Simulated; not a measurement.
# TbO2, PBE +U with spin-orbit coupling: a self-consistent calculation at fixed positions

Program: an electronic-structure code (development build), plane waves with its own PAW datasets. The cell is a known structure type with other elements put in, at an estimated volume, with no exact symmetry. It was generated, and needn't be a real material.

## Input

Lengths are in Å, energies in eV and positions fractional. Keys for the starting density, mixing and convergence are left out.

```yaml
crystal:
  lattice:
    - [0.0, 2.61278847, 2.61278847]
    - [2.61278847, 0.0, 2.61278847]
    - [2.61278847, 2.61278847, 0.0]
  atoms:
    - { symbol: Tb, position: [0.995428151, 0.001256913, 0.008477279] }
    - { symbol: O, position: [0.246101553, 0.250740844, 0.243578659] }
    - { symbol: O, position: [0.763840881, 0.738336236, 0.7511693] }
kpoints:
  mp_grid: { grid: [6, 6, 6], shift: [0.0, 0.0, 0.0] }
magnetization:
  noncollinear: true
  spin_orbit: true
scf:
  occupations: { method: gaussian, width: 0.0127 }
hamiltonian:
  pseudopotentials: { kind: paw_fr }
  xc: pbe
  hubbard:
    projectors: all-electron-ortho-atomic
    sites: [{ species: Tb, l: f, u_eff: 3.65 }]
basis:
  ecutwfc: 420
```

## Result

- Free energy: -11086.9654 eV per cell, -3695.6551 eV per atom (its zero depends on the PAW datasets)
- Energy extrapolated to zero smearing: -11086.9652 eV per cell
- Valence electrons: 31
- k-points at the start of the run: 112
- Spin: spinor wavefunctions, with every site's spin moment under 0.01 μB

Electrons near each atom are the smooth valence density's integral over a sphere (radii in Å: Tb 1.40, O 0.95). The spheres may overlap, only waves up to 11 Å⁻¹ are summed, and the values aren't ionic charges.

| Atom | Electrons |
|---|---|
| Tb 1 | 17.10 |
| O 2 | 5.68 |
| O 3 | 5.68 |

Eigenvalues of the Hubbard occupation matrices (spin and orbital together):

- Tb 1 4f: 0.03 0.03 0.03 0.03 0.07 0.07 0.93 0.93 0.99 0.99 0.99 0.99 0.99 0.99

Long-wave Fourier components of the smooth valence density, as its integral over the cell times exp(-iG·r), in electrons:

| h k l | d, Å | Re | Im |
|---|---|---|---|
| 0 0 1 | 3.017 | 11.8 | -0.61 |
| 0 1 0 | 3.017 | 11.3 | -0.10 |
| 1 0 0 | 3.017 | 12.1 | 0.32 |
| 1 1 1 | 3.017 | 11.2 | -0.38 |
| 0 1 1 | 2.613 | 2.10 | -1.05 |
| 1 0 1 | 2.613 | 2.13 | -0.13 |
| 1 1 0 | 2.613 | 2.11 | 0.19 |
| 0 1 -1 | 1.847 | 12.1 | 0.40 |
| 1 0 -1 | 1.847 | 12.1 | 0.29 |
| 1 1 2 | 1.847 | 12.1 | -0.38 |
| 1 -1 0 | 1.847 | 12.1 | -0.11 |
| 1 2 1 | 1.847 | 12.1 | 0.02 |
| 2 1 1 | 1.847 | 12.1 | -0.09 |
| 0 1 2 | 1.576 | 5.00 | -0.57 |

A later search on this cell and these settings reached a lower state, so the state above isn't the ground state. An open f shell has many self-consistent states, and a run often ends in a higher one.
